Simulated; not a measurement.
# N8B6, r2SCAN: a self-consistent calculation at fixed positions

Program: an electronic-structure code (development build), plane waves with its own PAW datasets. The cell is a known structure type with other elements put in, at an estimated volume. It was generated, and needn't be a real material.

## Input

Lengths are in Å, energies in eV and positions fractional. Keys for the starting density, mixing and convergence are left out.

```yaml
crystal:
  lattice:
    - [3.357586, 5.815509, 0.0]
    - [-3.357586, 5.815509, 0.0]
    - [0.0, 0.0, 2.567592]
  atoms:
    - { symbol: "N", position: [0.3333, 0.3334, 0.25] }
    - { symbol: "N", position: [0.6666, 0.6667, 0.75] }
    - { symbol: "N", position: [0.3337, 0.6986, 0.25] }
    - { symbol: "N", position: [0.3014, 0.0323, 0.75] }
    - { symbol: "N", position: [0.9677, 0.3337, 0.25] }
    - { symbol: "N", position: [0.6663, 0.3014, 0.75] }
    - { symbol: "N", position: [0.6986, 0.9677, 0.25] }
    - { symbol: "N", position: [0.0323, 0.6663, 0.75] }
    - { symbol: B, position: [0.1773, 0.5904, 0.25] }
    - { symbol: B, position: [0.4096, 0.7677, 0.75] }
    - { symbol: B, position: [0.2323, 0.1773, 0.25] }
    - { symbol: B, position: [0.8227, 0.4096, 0.75] }
    - { symbol: B, position: [0.5904, 0.2323, 0.25] }
    - { symbol: B, position: [0.7677, 0.8227, 0.75] }
kpoints:
  mp_grid: { grid: [3, 3, 7], shift: [0.0, 0.0, 0.0] }
magnetization:
  spin_polarized: false
scf:
  occupations: { method: fermi_dirac }
  lower_state_search: "off"
hamiltonian:
  pseudopotentials: { kind: paw }
  xc: r2scan
basis:
  ecutwfc: 500
```

## Result

- Free energy: -4023.1976 eV per cell, -287.3713 eV per atom (its zero depends on the PAW datasets)
- Energy extrapolated to zero smearing: -4023.0811 eV per cell
- Valence electrons: 58
- k-points at the start of the run: 20
- Spin: not polarised

Electrons near each atom are the smooth valence density's integral over a sphere (radii in Å: N 1.02, B 1.15). The spheres may overlap, only waves up to 11 Å⁻¹ are summed, and the values aren't ionic charges.

| Atom | Electrons |
|---|---|
| N 1 | 5.28 |
| N 2 | 5.28 |
| N 3 | 5.21 |
| N 4 | 5.21 |
| N 5 | 5.21 |
| N 6 | 5.21 |
| N 7 | 5.21 |
| N 8 | 5.21 |
| B 9 | 4.49 |
| B 10 | 4.49 |
| B 11 | 4.49 |
| B 12 | 4.49 |
| B 13 | 4.49 |
| B 14 | 4.49 |

Long-wave Fourier components of the smooth valence density, as its integral over the cell times exp(-iG·r), in electrons:

| h k l | d, Å | Re | Im |
|---|---|---|---|
| 0 1 0 | 5.816 | -4.39 | 0.00 |
| 1 0 0 | 5.816 | -4.39 | 0.00 |
| 1 1 0 | 5.816 | -4.39 | 0.00 |
| 1 -1 0 | 3.358 | -4.93 | 0.00 |
| 1 2 0 | 3.358 | -4.93 | 0.00 |
| 2 1 0 | 3.358 | -4.93 | 0.00 |
| 0 2 0 | 2.908 | -8.62 | 0.00 |
| 2 0 0 | 2.908 | -8.62 | 0.00 |
| 2 2 0 | 2.908 | -8.62 | 0.00 |
| 0 1 1 | 2.349 | -5.38 | 0.00 |
| 0 1 -1 | 2.349 | 5.38 | 0.00 |
| 1 0 1 | 2.349 | -5.38 | 0.00 |
| 1 0 -1 | 2.349 | 5.38 | 0.00 |
| 1 1 1 | 2.349 | 5.39 | 0.00 |

This state isn't known to be the ground state.
